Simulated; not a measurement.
# Nd4Ni2O7, a composed functional: a self-consistent calculation at fixed positions

Program: an electronic-structure code (development build), plane waves with its own PAW datasets. The cell is a crystal's, with a point defect. It was generated, and needn't be a real material.

## Input

Lengths are in Å, energies in eV and positions fractional. Keys for the starting density, mixing and convergence are left out.

```yaml
crystal:
  lattice:
    - [-5.329441, 0.09017, 0.040775]
    - [0.093582, -5.545822, 0.112202]
    - [2.618825, -0.166772, 5.804274]
  atoms:
    - { symbol: Nd, position: [0.372848, 0.014419, 0.730582] }
    - { symbol: Nd, position: [0.859169, 0.487719, 0.726785] }
    - { symbol: Nd, position: [0.641399, 0.978827, 0.278014] }
    - { symbol: Nd, position: [0.132534, 0.519145, 0.270269] }
    - { symbol: Ni, position: [0.004873, 0.003408, 0.006001] }
    - { symbol: Ni, position: [0.494134, 0.500093, 0.996981] }
    - { symbol: O, position: [0.731618, 0.752614, 0.975279] }
    - { symbol: O, position: [0.763063, 0.254734, 0.024142] }
    - { symbol: O, position: [0.231667, 0.750155, 0.975312] }
    - { symbol: O, position: [0.186759, 0.926954, 0.364084] }
    - { symbol: O, position: [0.685057, 0.574793, 0.365449] }
    - { symbol: O, position: [0.827436, 0.078149, 0.641827] }
    - { symbol: O, position: [0.320412, 0.42705, 0.64095] }
kpoints:
  mp_grid: { grid: [4, 3, 3], shift: [0.0, 0.0, 0.0] }
magnetization:
  spin_polarized: false
scf:
  occupations: { method: fermi_dirac }
  lower_state_search: standard
hamiltonian:
  pseudopotentials: { kind: paw }
  xc: { exchange: r2scan, correlation: pbesol }
basis:
  ecutwfc: 500
```

## Result

- Free energy: -45117.5389 eV per cell, -3470.5799 eV per atom (its zero depends on the PAW datasets)
- Energy extrapolated to zero smearing: -45116.8673 eV per cell
- Valence electrons: 134
- k-points at the start of the run: 19
- Spin: not polarised

Electrons near each atom are the smooth valence density's integral over a sphere (radii in Å: Nd 1.40, Ni 1.38, O 0.95). The spheres may overlap, only waves up to 11 Å⁻¹ are summed, and the values aren't ionic charges.

| Atom | Electrons |
|---|---|
| Nd 1 | 11.66 |
| Nd 2 | 11.67 |
| Nd 3 | 11.64 |
| Nd 4 | 11.63 |
| Ni 5 | 18.10 |
| Ni 6 | 18.12 |
| O 7 | 5.82 |
| O 8 | 5.79 |
| O 9 | 5.80 |
| O 10 | 5.72 |
| O 11 | 5.74 |
| O 12 | 5.71 |
| O 13 | 5.72 |

Long-wave Fourier components of the smooth valence density, as its integral over the cell times exp(-iG·r), in electrons:

| h k l | d, Å | Re | Im |
|---|---|---|---|
| 0 0 1 | 5.820 | 29.0 | 0.94 |
| 0 1 0 | 5.540 | -0.16 | 6.00 |
| 1 0 0 | 4.874 | 0.38 | 5.10 |
| 1 0 -1 | 4.814 | -0.04 | 5.49 |
| 0 1 1 | 4.099 | 8.37 | 3.71 |
| 0 1 -1 | 3.932 | -8.59 | 5.28 |
| 1 -1 -1 | 3.723 | 10.8 | 0.28 |
| 1 -1 0 | 3.685 | 10.8 | 0.75 |
| 1 1 0 | 3.634 | 20.3 | -0.95 |
| 1 1 -1 | 3.550 | 21.0 | 0.36 |
| 1 0 1 | 3.161 | 0.96 | 1.69 |
| 1 0 -2 | 3.112 | -0.69 | 5.33 |
| 0 0 2 | 2.910 | 12.5 | 1.39 |
| 1 -1 -2 | 2.777 | 27.0 | -0.17 |

This state isn't known to be the ground state.
